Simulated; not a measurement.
# La2O2Se, PBE: a self-consistent calculation at fixed positions

Program: an electronic-structure code (development build), plane waves with its own PAW datasets. The cell is strained, with displaced atoms. It was generated, and needn't be a real material.

## Input

Lengths are in Å, energies in eV and positions fractional. Keys for the starting density, mixing and convergence are left out.

```yaml
crystal:
  lattice:
    - [1.980322, 3.612535, -0.003943]
    - [-2.134284, 3.701425, -0.018938]
    - [0.026247, -0.023123, 7.225837]
  atoms:
    - { symbol: La, position: [0.348344, 0.331987, 0.28901] }
    - { symbol: La, position: [0.670039, 0.656075, 0.714698] }
    - { symbol: O, position: [0.330644, 0.352659, 0.62598] }
    - { symbol: O, position: [0.649952, 0.657878, 0.384642] }
    - { symbol: Se, position: [0.994213, 0.999868, 0.991959] }
kpoints:
  mp_grid: { grid: [5, 5, 3], shift: [0.0, 0.0, 0.5] }
magnetization:
  spin_polarized: false
scf:
  occupations: { method: fermi_dirac }
  lower_state_search: "off"
hamiltonian:
  pseudopotentials: { kind: paw }
  xc: pbe
basis:
  ecutwfc: 420
```

## Result

- Free energy: -19114.5115 eV per cell, -3822.9023 eV per atom (its zero depends on the PAW datasets)
- Energy extrapolated to zero smearing: -19114.5115 eV per cell
- Valence electrons: 50
- k-points at the start of the run: 38
- Spin: not polarised

Electrons near each atom are the smooth valence density's integral over a sphere (radii in Å: La 1.40, O 0.95, Se 1.40). The spheres may overlap, only waves up to 11 Å⁻¹ are summed, and the values aren't ionic charges.

| Atom | Electrons |
|---|---|
| La 1 | 8.18 |
| La 2 | 8.23 |
| O 3 | 5.64 |
| O 4 | 5.64 |
| Se 5 | 15.12 |

Long-wave Fourier components of the smooth valence density, as the integral over the cell of the density times exp(-iG·r), in electrons:

| h k l | d, Å | Re | Im |
|---|---|---|---|
| 0 0 1 | 7.226 | 2.41 | 1.11 |
| 1 1 0 | 3.654 | 3.59 | 0.43 |
| 0 1 0 | 3.651 | 0.74 | 0.01 |
| 0 0 2 | 3.613 | 3.31 | 1.40 |
| 1 0 0 | 3.520 | 1.15 | 0.43 |
| 0 1 -1 | 3.271 | 19.0 | -0.14 |
| 1 1 -1 | 3.269 | 13.3 | 0.45 |
| 1 1 1 | 3.253 | 17.0 | 0.74 |
| 0 1 1 | 3.246 | 14.5 | -0.21 |
| 1 0 1 | 3.168 | 14.4 | 1.68 |
| 1 0 -1 | 3.161 | 17.9 | -0.70 |
| 0 1 -2 | 2.580 | 16.6 | -0.74 |
| 1 1 -2 | 2.577 | 6.95 | -1.32 |
| 1 1 2 | 2.561 | 16.8 | 1.07 |

This state isn't known to be the ground state.
